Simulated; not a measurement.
# Cu6Sn2Se8S, PBE: a self-consistent calculation at fixed positions

Program: an electronic-structure code (development build), plane waves with its own PAW datasets. The cell is a crystal's, with a point defect. It was generated, and needn't be a real material.

## Input

Lengths are in Å, energies in eV and positions fractional. Keys for the starting density, mixing and convergence are left out.

```yaml
crystal:
  lattice:
    - [-2.843265, 8.807202, 5.830817]
    - [5.796663, 0.044157, -0.01121]
    - [2.931578, 2.935847, -5.786668]
  atoms:
    - { symbol: Cu, position: [0.246519, 0.498666, 0.236912] }
    - { symbol: Cu, position: [0.747923, 0.477651, 0.771224] }
    - { symbol: Sn, position: [0.993345, 0.003309, 0.998483] }
    - { symbol: Sn, position: [0.494599, 0.019909, 0.499849] }
    - { symbol: Se, position: [0.315211, 0.606703, 0.577988] }
    - { symbol: Se, position: [0.812231, 0.610851, 0.077107] }
    - { symbol: Se, position: [0.19892, 0.890782, 0.89418] }
    - { symbol: Se, position: [0.698092, 0.864668, 0.427568] }
    - { symbol: Se, position: [0.065255, 0.143469, 0.33766] }
    - { symbol: Se, position: [0.556967, 0.135018, 0.81347] }
    - { symbol: Se, position: [0.432217, 0.374213, 0.161794] }
    - { symbol: Se, position: [0.922747, 0.362957, 0.686299] }
    - { symbol: Cu, position: [0.376328, 0.245393, 0.869325] }
    - { symbol: Cu, position: [0.879316, 0.274603, 0.363132] }
    - { symbol: Cu, position: [0.133508, 0.735096, 0.644196] }
    - { symbol: Cu, position: [0.622334, 0.764598, 0.117797] }
    - { symbol: S, position: [0.248874, 0.004223, 0.247277] }
kpoints:
  mp_grid: { grid: [2, 4, 3], shift: [0.5, 0.5, 0.0] }
magnetization:
  spin_polarized: false
scf:
  occupations: { method: fermi_dirac, width: 0.0951 }
  lower_state_search: "off"
hamiltonian:
  pseudopotentials: { kind: paw }
  xc: pbe
total_charge: -1
basis:
  ecutwfc: 420
```

## Result

- Free energy: -96445.7845 eV per cell, -5673.2814 eV per atom (its zero depends on the PAW datasets)
- Energy extrapolated to zero smearing: -96445.6575 eV per cell
- Valence electrons: 277
- k-points at the start of the run: 12
- Spin: not polarised

Electrons near each atom are the smooth valence density's integral over a sphere (radii in Å: Cu 1.40, Sn 1.40, Se 1.40, S 1.32). The spheres may overlap, only waves up to 11 Å⁻¹ are summed, and the values aren't ionic charges.

| Atom | Electrons |
|---|---|
| Cu 1 | 18.37 |
| Cu 2 | 18.47 |
| Sn 3 | 12.25 |
| Sn 4 | 12.29 |
| Se 5 | 15.12 |
| Se 6 | 15.15 |
| Se 7 | 15.16 |
| Se 8 | 14.99 |
| Se 9 | 15.08 |
| Se 10 | 15.18 |
| Se 11 | 15.15 |
| Se 12 | 15.11 |
| Cu 13 | 18.69 |
| Cu 14 | 18.59 |
| Cu 15 | 18.55 |
| Cu 16 | 18.44 |
| S 17 | 5.29 |

Long-wave Fourier components of the smooth valence density, as its integral over the cell times exp(-iG·r), in electrons:

| h k l | d, Å | Re | Im |
|---|---|---|---|
| 1 0 0 | 10.506 | -1.52 | -6.43 |
| 0 0 1 | 6.430 | 5.01 | 1.31 |
| 1 0 -1 | 5.792 | -19.3 | 4.89 |
| 2 0 0 | 5.253 | -21.2 | 6.29 |
| 1 0 1 | 5.221 | -13.3 | -0.69 |
| 1 -1 -1 | 5.192 | -14.7 | 2.77 |
| 0 1 0 | 5.175 | -12.2 | -9.09 |
| 0 1 1 | 5.101 | -0.64 | 0.09 |
| 1 -1 0 | 5.035 | -4.48 | -4.87 |
| 1 1 0 | 4.329 | -2.67 | -6.33 |
| 2 0 -1 | 4.321 | -2.10 | 0.64 |
| 2 -1 -1 | 4.308 | 1.21 | -4.08 |
| 1 1 1 | 4.156 | -16.4 | 15.3 |
| 2 -1 0 | 4.094 | -16.2 | 2.46 |

This state isn't known to be the ground state.
